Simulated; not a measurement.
# La2Si4Al2, PBE: a self-consistent calculation at fixed positions

Program: an electronic-structure code (development build), plane waves with its own PAW datasets. The cell is a known structure type with other elements put in, at an estimated volume, with no exact symmetry. It was generated, and needn't be a real material.

## Input

Lengths are in Å, energies in eV and positions fractional. Keys for the starting density, mixing and convergence are left out.

```yaml
crystal:
  lattice:
    - [2.13472575, 3.70810522, -0.01799727]
    - [-2.12606637, 3.70310559, -0.03273808]
    - [0.04018056, -0.07984191, 11.62669874]
  atoms:
    - { symbol: La, position: [0.956553, 0.04624, 0.187315] }
    - { symbol: La, position: [0.020755, 0.004133, 0.814605] }
    - { symbol: Si, position: [0.326401, 0.345232, 0.986218] }
    - { symbol: Si, position: [0.657203, 0.694551, 0.00717] }
    - { symbol: Si, position: [0.318604, 0.351863, 0.350565] }
    - { symbol: Si, position: [0.68359, 0.645582, 0.626573] }
    - { symbol: Al, position: [0.341378, 0.354383, 0.588175] }
    - { symbol: Al, position: [0.694174, 0.643402, 0.414783] }
kpoints:
  mp_grid: { grid: [5, 5, 2], shift: [0.0, 0.0, 0.5] }
magnetization:
  spin_polarized: false
scf:
  occupations: { method: fermi_dirac }
  lower_state_search: "off"
hamiltonian:
  pseudopotentials: { kind: paw }
  xc: pbe
basis:
  ecutwfc: 420
```

## Result

- Free energy: -16122.1032 eV per cell, -2015.2629 eV per atom (its zero depends on the PAW datasets)
- Energy extrapolated to zero smearing: -16122.0378 eV per cell
- Valence electrons: 44
- k-points at the start of the run: 25
- Spin: not polarised

Electrons near each atom are the smooth valence density's integral over a sphere (radii in Å: La 1.40, Si 1.40, Al 1.40). The spheres may overlap, only waves up to 11 Å⁻¹ are summed, and the values aren't ionic charges.

| Atom | Electrons |
|---|---|
| La 1 | 8.21 |
| La 2 | 8.20 |
| Si 3 | 3.37 |
| Si 4 | 3.36 |
| Si 5 | 3.39 |
| Si 6 | 3.47 |
| Al 7 | 2.10 |
| Al 8 | 2.12 |

Long-wave Fourier components of the smooth valence density, as the integral over the cell of the density times exp(-iG·r), in electrons:

| h k l | d, Å | Re | Im |
|---|---|---|---|
| 0 0 1 | 11.626 | 5.88 | -0.21 |
| 0 0 2 | 5.813 | -4.69 | 0.21 |
| 0 0 3 | 3.875 | -3.72 | 1.17 |
| 1 1 0 | 3.705 | 6.32 | -0.73 |
| 1 0 0 | 3.698 | 6.45 | 0.78 |
| 0 1 0 | 3.690 | 5.61 | -1.52 |
| 1 1 -1 | 3.545 | 2.00 | -0.15 |
| 0 1 -1 | 3.530 | 7.01 | -0.75 |
| 1 0 -1 | 3.525 | 3.15 | -0.14 |
| 1 0 1 | 3.523 | 4.35 | -0.01 |
| 1 1 1 | 3.516 | 5.70 | -0.05 |
| 0 1 1 | 3.504 | 2.28 | -0.39 |
| 1 1 -2 | 3.144 | -6.14 | 0.34 |
| 0 1 -2 | 3.134 | -7.61 | 1.24 |

This state isn't known to be the ground state.
